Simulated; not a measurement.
# Co, B3LYP: a self-consistent calculation at fixed positions

Program: an electronic-structure code (development build), plane waves with its own PAW datasets. The system is an isolated atom, molecule or cluster in a periodic box.

## Input

Lengths are in Å, energies in eV and positions fractional. Keys for the starting density, mixing and convergence are left out.

```yaml
crystal:
  lattice:
    - [8.118707, 0.0, 0.0]
    - [0.0, 7.495912, 0.0]
    - [0.0, 0.0, 7.422647]
  atoms:
    - { symbol: Co, position: [0.5, 0.5, 0.5], spin: 3.0 }
kpoints:
  mp_grid: { grid: [1, 1, 1], shift: [0, 0, 0] }
magnetization:
  spin_polarized: true
scf:
  occupations: { method: fermi_dirac }
hamiltonian:
  pseudopotentials: { kind: paw }
  xc: b3lyp
basis:
  ecutwfc: 420
```

## Result

- Free energy: -5128.8148 eV per cell, -5128.8148 eV per atom (its zero depends on the PAW datasets)
- Energy extrapolated to zero smearing: -5128.8148 eV per cell
- Valence electrons: 17
- k-points at the start of the run: 1
- Spin: collinear
- Total spin moment of the cell: about 3.0 μB

Electrons near each atom are the smooth valence density's integral over a sphere (radii in Å: Co 1.39). The spheres may overlap, only waves up to 11 Å⁻¹ are summed, and the values aren't ionic charges. The spin moments are the program's own, from other spheres that don't overlap.

| Atom | Electrons | Spin moment, μB |
|---|---|---|
| Co 1 | 15.54 | 3.01 |

Long-wave Fourier components of the smooth valence density, as its integral over the cell times exp(-iG·r), in electrons:

| h k l | d, Å | Re | Im |
|---|---|---|---|
| 1 0 0 | 8.119 | -16.1 | 0.00 |
| 0 1 0 | 7.496 | -15.9 | 0.00 |
| 0 0 1 | 7.423 | -15.9 | 0.00 |
| 1 1 0 | 5.507 | 15.1 | 0.00 |
| 1 -1 0 | 5.507 | 15.1 | 0.00 |
| 1 0 1 | 5.478 | 15.1 | 0.00 |
| 1 0 -1 | 5.478 | 15.1 | 0.00 |
| 0 1 1 | 5.274 | 15.0 | 0.00 |
| 0 1 -1 | 5.274 | 15.0 | 0.00 |
| 1 1 1 | 4.423 | -14.3 | 0.00 |
| 1 1 -1 | 4.423 | -14.3 | 0.00 |
| 1 -1 1 | 4.423 | -14.3 | 0.00 |
| 1 -1 -1 | 4.423 | -14.3 | 0.00 |
| 2 0 0 | 4.059 | 14.0 | 0.00 |

This state isn't known to be the ground state.
